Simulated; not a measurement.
# GaHSnCa, PBEsol with spin-orbit coupling: a self-consistent calculation at fixed positions

Program: an electronic-structure code (development build), plane waves with its own PAW datasets. The cell is a known structure type with other elements put in, then strained and with its atoms displaced. It was generated, and needn't be a real material.

## Input

Lengths are in Å, energies in eV and positions fractional. Keys for the starting density, mixing and convergence are left out.

```yaml
crystal:
  lattice:
    - [2.051697, 3.675038, 0.044377]
    - [-2.148088, 3.730689, 0.022454]
    - [0.025348, 0.044614, 4.722824]
  atoms:
    - { symbol: Ga, position: [0.695209, 0.635813, 0.554992] }
    - { symbol: H, position: [0.652161, 0.675581, 0.936243] }
    - { symbol: Sn, position: [0.341053, 0.309663, 0.427177] }
    - { symbol: Ca, position: [0.015667, 0.027882, 0.003658] }
kpoints:
  mp_grid: { grid: [5, 5, 4], shift: [0.0, 0.5, 0.5] }
magnetization:
  noncollinear: true
  spin_orbit: true
scf:
  occupations: { method: fermi_dirac }
hamiltonian:
  pseudopotentials: { kind: paw_fr }
  xc: pbesol
basis:
  ecutwfc: 420
```

## Result

- Free energy: -11505.9060 eV per cell, -2876.4765 eV per atom (its zero depends on the PAW datasets)
- Energy extrapolated to zero smearing: -11505.9045 eV per cell
- Valence electrons: 38
- k-points at the start of the run: 50
- Spin: spinor wavefunctions, with every site's spin moment under 0.01 μB

Electrons near each atom are the smooth valence density's integral over a sphere (radii in Å: Ga 1.40, H 0.66, Sn 1.40, Ca 1.40). The spheres may overlap, only waves up to 11 Å⁻¹ are summed, and the values aren't ionic charges.

| Atom | Electrons |
|---|---|
| Ga 1 | 12.36 |
| H 2 | 0.64 |
| Sn 3 | 12.61 |
| Ca 4 | 8.47 |

Long-wave Fourier components of the smooth valence density, as its integral over the cell times exp(-iG·r), in electrons:

| h k l | d, Å | Re | Im |
|---|---|---|---|
| 0 0 1 | 4.722 | -11.9 | -0.99 |
| 1 1 0 | 3.701 | -4.66 | -3.44 |
| 0 1 0 | 3.694 | -4.12 | -1.84 |
| 1 0 0 | 3.611 | -2.61 | 1.40 |
| 1 1 1 | 2.940 | 19.1 | -0.14 |
| 0 1 -1 | 2.910 | 19.0 | 0.84 |
| 0 1 1 | 2.909 | 7.37 | -1.05 |
| 1 0 1 | 2.895 | 5.65 | -1.35 |
| 1 1 -1 | 2.887 | 7.43 | -0.80 |
| 1 0 -1 | 2.843 | 17.4 | -2.57 |
| 0 0 2 | 2.361 | 14.8 | 0.26 |
| 1 2 0 | 2.152 | 16.7 | 1.19 |
| 2 1 0 | 2.103 | 16.6 | -2.22 |
| 1 -1 0 | 2.099 | 16.3 | -3.32 |

This state isn't known to be the ground state.
